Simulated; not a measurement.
# SbSn2As2, a composed functional: a self-consistent calculation at fixed positions

Program: an electronic-structure code (development build), plane waves with its own PAW datasets. The cell is a known structure type with other elements put in, at an estimated volume. It was generated, and needn't be a real material.

## Input

Lengths are in Å, energies in eV and positions fractional. Keys for the starting density, mixing and convergence are left out.

```yaml
crystal:
  lattice:
    - [4.098691, 0.0, 0.0]
    - [-2.049345, 3.549573, 0.0]
    - [-2.049345, 1.183188, 9.406383]
  atoms:
    - { symbol: Sb, position: [0.0, 0.0, 0.0] }
    - { symbol: Sn, position: [0.2103, 0.7897, 0.6309] }
    - { symbol: Sn, position: [0.7897, 0.2103, 0.3691] }
    - { symbol: As, position: [0.4074, 0.5926, 0.2222] }
    - { symbol: As, position: [0.5926, 0.4074, 0.7778] }
kpoints:
  mp_grid: { grid: [4, 4, 1], shift: [0, 0, 0] }
magnetization:
  spin_polarized: false
scf:
  occupations: { method: gaussian, width: 0.024 }
hamiltonian:
  pseudopotentials: { kind: paw }
  xc:
    exchange: pbe
    correlation: pbe
    exx: [{ coeff: 0.326, omega: 0.455 }, { coeff: 0.068 }]
basis:
  ecutwfc: 420
```

## Result

The hybrid ran on the mesh above. Its free energy and density were then corrected to a 5×5×2 mesh, by adding the change that a PBE run showed between the two meshes.

- Free energy: -28262.8102 eV per cell, -5652.5620 eV per atom (its zero depends on the PAW datasets)
- Valence electrons: 73
- k-points at the start of the run: 7
- Spin: not polarised

Electrons near each atom are the smooth valence density's integral over a sphere (radii in Å: Sb 1.40, Sn 1.40, As 1.40). The spheres may overlap, only waves up to 11 Å⁻¹ are summed, and the values aren't ionic charges.

| Atom | Electrons |
|---|---|
| Sb 1 | 12.78 |
| Sn 2 | 12.14 |
| Sn 3 | 12.14 |
| As 4 | 13.96 |
| As 5 | 13.96 |

Long-wave Fourier components of the smooth valence density, as its integral over the cell times exp(-iG·r), in electrons:

| h k l | d, Å | Re | Im |
|---|---|---|---|
| 0 0 1 | 9.406 | 1.20 | 0.00 |
| 0 0 2 | 4.703 | -13.4 | 0.00 |
| 0 1 0 | 3.522 | -4.00 | 0.00 |
| 1 0 0 | 3.522 | -4.00 | 0.00 |
| 1 -1 -1 | 3.522 | -4.01 | 0.00 |
| 1 0 -1 | 3.442 | 2.52 | 0.00 |
| 1 -1 0 | 3.442 | 2.52 | 0.00 |
| 0 1 1 | 3.442 | 2.52 | 0.00 |
| 0 1 -1 | 3.171 | 4.11 | 0.00 |
| 1 -1 -2 | 3.171 | 4.10 | 0.00 |
| 1 0 1 | 3.171 | 4.11 | 0.00 |
| 0 0 3 | 3.135 | 11.8 | 0.00 |
| 0 1 2 | 3.005 | 43.7 | 0.00 |
| 1 0 -2 | 3.005 | 43.7 | 0.00 |

This state isn't known to be the ground state.
